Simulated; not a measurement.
# Y3Ga3Mg3, LDA: a self-consistent calculation at fixed positions

Program: an electronic-structure code (development build), plane waves with its own PAW datasets. The cell is strained, with displaced atoms. It was generated, and needn't be a real material.

## Input

Lengths are in Å, energies in eV and positions fractional. Keys for the starting density, mixing and convergence are left out.

```yaml
crystal:
  lattice:
    - [3.536978, 6.126724, 0.003524]
    - [-3.534381, 6.125225, 0.003436]
    - [5.4e-05, 0.002444, 4.302408]
  atoms:
    - { symbol: "Y", position: [0.573331, 0.4303, 0.500613] }
    - { symbol: "Y", position: [0.423114, 0.000883, 0.498034] }
    - { symbol: "Y", position: [0.00368, 0.567243, 0.502398] }
    - { symbol: Ga, position: [0.327998, 0.343363, 0.000431] }
    - { symbol: Ga, position: [0.66608, 0.669118, 0.017175] }
    - { symbol: Ga, position: [0.996847, 0.003381, 0.497791] }
    - { symbol: Mg, position: [0.242321, 0.764682, 0.007468] }
    - { symbol: Mg, position: [0.76172, 0.997243, 0.008602] }
    - { symbol: Mg, position: [0.001863, 0.232343, 0.009238] }
kpoints:
  mp_grid: { grid: [3, 3, 4], shift: [0.0, 0.0, 0.5] }
magnetization:
  spin_polarized: false
scf:
  occupations: { method: fermi_dirac }
  lower_state_search: "off"
hamiltonian:
  pseudopotentials: { kind: paw }
  xc: lda
basis:
  ecutwfc: 420
```

## Result

- Free energy: -28067.3897 eV per cell, -3118.5989 eV per atom (its zero depends on the PAW datasets)
- Energy extrapolated to zero smearing: -28067.3584 eV per cell
- Valence electrons: 102
- k-points at the start of the run: 18
- Spin: not polarised

Electrons near each atom are the smooth valence density's integral over a sphere (radii in Å: Y 1.40, Ga 1.40, Mg 1.40). The spheres may overlap, only waves up to 11 Å⁻¹ are summed, and the values aren't ionic charges.

| Atom | Electrons |
|---|---|
| Y 1 | 8.93 |
| Y 2 | 8.93 |
| Y 3 | 8.92 |
| Ga 4 | 12.24 |
| Ga 5 | 12.25 |
| Ga 6 | 12.23 |
| Mg 7 | 9.14 |
| Mg 8 | 9.12 |
| Mg 9 | 9.14 |

Long-wave Fourier components of the smooth valence density, as its integral over the cell times exp(-iG·r), in electrons:

| h k l | d, Å | Re | Im |
|---|---|---|---|
| 1 1 0 | 6.126 | 3.45 | -0.60 |
| 1 0 0 | 6.126 | 3.36 | -0.49 |
| 0 1 0 | 6.123 | 2.98 | 0.23 |
| 0 0 1 | 4.302 | 13.3 | -2.62 |
| 2 1 0 | 3.537 | 15.6 | -3.28 |
| 1 2 0 | 3.536 | 16.6 | 2.06 |
| 1 -1 0 | 3.536 | 16.7 | 5.45 |
| 1 1 1 | 3.523 | -7.00 | 0.28 |
| 1 0 1 | 3.522 | -5.26 | -0.20 |
| 0 1 1 | 3.521 | -5.19 | 0.56 |
| 1 0 -1 | 3.520 | -7.09 | -0.33 |
| 0 1 -1 | 3.519 | -6.81 | 1.12 |
| 1 1 -1 | 3.519 | -4.95 | 0.27 |
| 2 2 0 | 3.063 | 4.45 | -0.92 |

This state isn't known to be the ground state.
